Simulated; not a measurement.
# Cs2SbNaF6, r2SCAN: a self-consistent calculation at fixed positions

Program: an electronic-structure code (development build), plane waves with its own PAW datasets. The cell is a known structure type with other elements put in, then strained and with its atoms displaced. It was generated, and needn't be a real material.

## Input

Lengths are in Å, energies in eV and positions fractional. Keys for the starting density, mixing and convergence are left out.

```yaml
crystal:
  lattice:
    - [-0.00511, 4.507454, 4.488398]
    - [4.511931, -0.010063, 4.493351]
    - [4.493652, 4.494127, 0.008216]
  atoms:
    - { symbol: Cs, position: [0.275158, 0.227432, 0.266222] }
    - { symbol: Cs, position: [0.757257, 0.735883, 0.778267] }
    - { symbol: Sb, position: [0.990024, 0.984575, 0.010617] }
    - { symbol: Na, position: [0.471854, 0.443742, 0.516413] }
    - { symbol: F, position: [0.767497, 0.274656, 0.228181] }
    - { symbol: F, position: [0.227848, 0.752236, 0.266426] }
    - { symbol: F, position: [0.177643, 0.794843, 0.791401] }
    - { symbol: F, position: [0.777008, 0.227742, 0.781336] }
    - { symbol: F, position: [0.242059, 0.198244, 0.797301] }
    - { symbol: F, position: [0.794714, 0.740514, 0.207839] }
kpoints:
  mp_grid: { grid: [4, 4, 4], shift: [0.5, 0.5, 0.5] }
magnetization:
  spin_polarized: false
scf:
  occupations: { method: fermi_dirac }
  lower_state_search: "off"
hamiltonian:
  pseudopotentials: { kind: paw }
  xc: r2scan
basis:
  ecutwfc: 500
```

## Result

- Free energy: -24227.1525 eV per cell, -2422.7152 eV per atom (its zero depends on the PAW datasets)
- Energy extrapolated to zero smearing: -24227.1525 eV per cell
- Valence electrons: 84
- k-points at the start of the run: 32
- Spin: not polarised

Electrons near each atom are the smooth valence density's integral over a sphere (radii in Å: Cs 1.40, Sb 1.40, Na 1.40, F 0.96). The spheres may overlap, only waves up to 11 Å⁻¹ are summed, and the values aren't ionic charges.

| Atom | Electrons |
|---|---|
| Cs 1 | 6.70 |
| Cs 2 | 6.71 |
| Sb 3 | 13.64 |
| Na 4 | 8.42 |
| F 5 | 6.74 |
| F 6 | 6.73 |
| F 7 | 6.84 |
| F 8 | 6.77 |
| F 9 | 6.76 |
| F 10 | 6.78 |

Long-wave Fourier components of the smooth valence density, as its integral over the cell times exp(-iG·r), in electrons:

| h k l | d, Å | Re | Im |
|---|---|---|---|
| 0 1 0 | 5.208 | 8.37 | -1.39 |
| 1 0 0 | 5.200 | 11.3 | -0.09 |
| 1 1 1 | 5.193 | 6.21 | -2.55 |
| 0 0 1 | 5.180 | 11.4 | -0.63 |
| 1 0 1 | 4.506 | 21.4 | 4.82 |
| 0 1 1 | 4.505 | 21.3 | 6.92 |
| 1 1 0 | 4.487 | 20.1 | 4.54 |
| 1 -1 0 | 3.194 | 12.3 | -9.62 |
| 1 2 1 | 3.184 | 10.2 | 6.78 |
| 2 1 1 | 3.180 | 9.95 | 6.37 |
| 0 1 -1 | 3.178 | 11.5 | -0.14 |
| 1 1 2 | 3.178 | 11.1 | 5.75 |
| 1 0 -1 | 3.175 | 13.4 | 3.62 |
| 0 2 1 | 2.722 | 0.43 | -1.21 |

This state isn't known to be the ground state.
